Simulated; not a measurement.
# Hg4Br4S3Zn4, PBE: a self-consistent calculation at fixed positions

Program: an electronic-structure code (development build), plane waves with its own PAW datasets. The cell is a crystal's, with a point defect. It was generated, and needn't be a real material.

## Input

Lengths are in Å, energies in eV and positions fractional. Keys for the starting density, mixing and convergence are left out.

```yaml
crystal:
  lattice:
    - [10.029099, 0.007622, 0.010693]
    - [0.006993, 9.139085, -0.029358]
    - [0.004421, -0.013228, 4.087022]
  atoms:
    - { symbol: Hg, position: [0.248488, 0.218541, 0.4846] }
    - { symbol: Hg, position: [0.756397, 0.761466, 0.582957] }
    - { symbol: Br, position: [0.228177, 0.976723, 0.944406] }
    - { symbol: Br, position: [0.746318, 0.012621, 0.050659] }
    - { symbol: Hg, position: [0.481845, 0.469146, 0.473132] }
    - { symbol: Hg, position: [0.999128, 0.520836, 0.429053] }
    - { symbol: S, position: [0.525825, 0.77193, 0.462694] }
    - { symbol: S, position: [0.98096, 0.774023, 0.570099] }
    - { symbol: S, position: [0.988514, 0.258791, 0.496155] }
    - { symbol: Br, position: [0.25132, 0.531058, 0.023115] }
    - { symbol: Br, position: [0.763895, 0.481888, 0.109816] }
    - { symbol: Zn, position: [0.577812, 0.193973, 0.988496] }
    - { symbol: Zn, position: [0.426216, 0.777572, 0.035147] }
    - { symbol: Zn, position: [0.060034, 0.811058, 0.932479] }
    - { symbol: Zn, position: [0.92506, 0.216586, 0.952984] }
kpoints:
  mp_grid: { grid: [2, 2, 5], shift: [0.5, 0.0, 0.5] }
magnetization:
  spin_polarized: false
scf:
  occupations: { method: fermi_dirac }
  lower_state_search: "off"
hamiltonian:
  pseudopotentials: { kind: paw }
  xc: pbe
basis:
  ecutwfc: 420
```

## Result

- Free energy: -82366.2605 eV per cell, -5491.0840 eV per atom (its zero depends on the PAW datasets)
- Energy extrapolated to zero smearing: -82366.1671 eV per cell
- Valence electrons: 174
- k-points at the start of the run: 10
- Spin: not polarised

Electrons near each atom are the smooth valence density's integral over a sphere (radii in Å: Hg 1.40, Br 1.40, S 1.32, Zn 1.40). The spheres may overlap, only waves up to 11 Å⁻¹ are summed, and the values aren't ionic charges.

| Atom | Electrons |
|---|---|
| Hg 1 | 18.57 |
| Hg 2 | 18.72 |
| Br 3 | 6.14 |
| Br 4 | 6.14 |
| Hg 5 | 18.49 |
| Hg 6 | 18.67 |
| S 7 | 5.58 |
| S 8 | 6.32 |
| S 9 | 5.63 |
| Br 10 | 6.00 |
| Br 11 | 6.07 |
| Zn 12 | 10.96 |
| Zn 13 | 11.34 |
| Zn 14 | 12.18 |
| Zn 15 | 11.47 |

Long-wave Fourier components of the smooth valence density, as its integral over the cell times exp(-iG·r), in electrons:

| h k l | d, Å | Re | Im |
|---|---|---|---|
| 1 0 0 | 10.029 | 8.19 | 1.07 |
| 0 1 0 | 9.139 | -18.4 | 5.17 |
| 1 1 0 | 6.760 | -15.0 | 1.15 |
| 1 -1 0 | 6.750 | 16.4 | -0.46 |
| 2 0 0 | 5.014 | 17.9 | 5.59 |
| 0 2 0 | 4.569 | -27.5 | 0.58 |
| 2 1 0 | 4.399 | -28.2 | -4.74 |
| 2 -1 0 | 4.393 | -26.1 | -12.0 |
| 1 2 0 | 4.161 | -2.67 | -7.81 |
| 1 -2 0 | 4.156 | -2.86 | -0.51 |
| 0 0 1 | 4.087 | -15.9 | -0.27 |
| 1 0 1 | 3.788 | -8.13 | 8.85 |
| 1 0 -1 | 3.782 | 2.82 | -3.14 |
| 0 1 -1 | 3.740 | 40.6 | -14.2 |

This state isn't known to be the ground state.
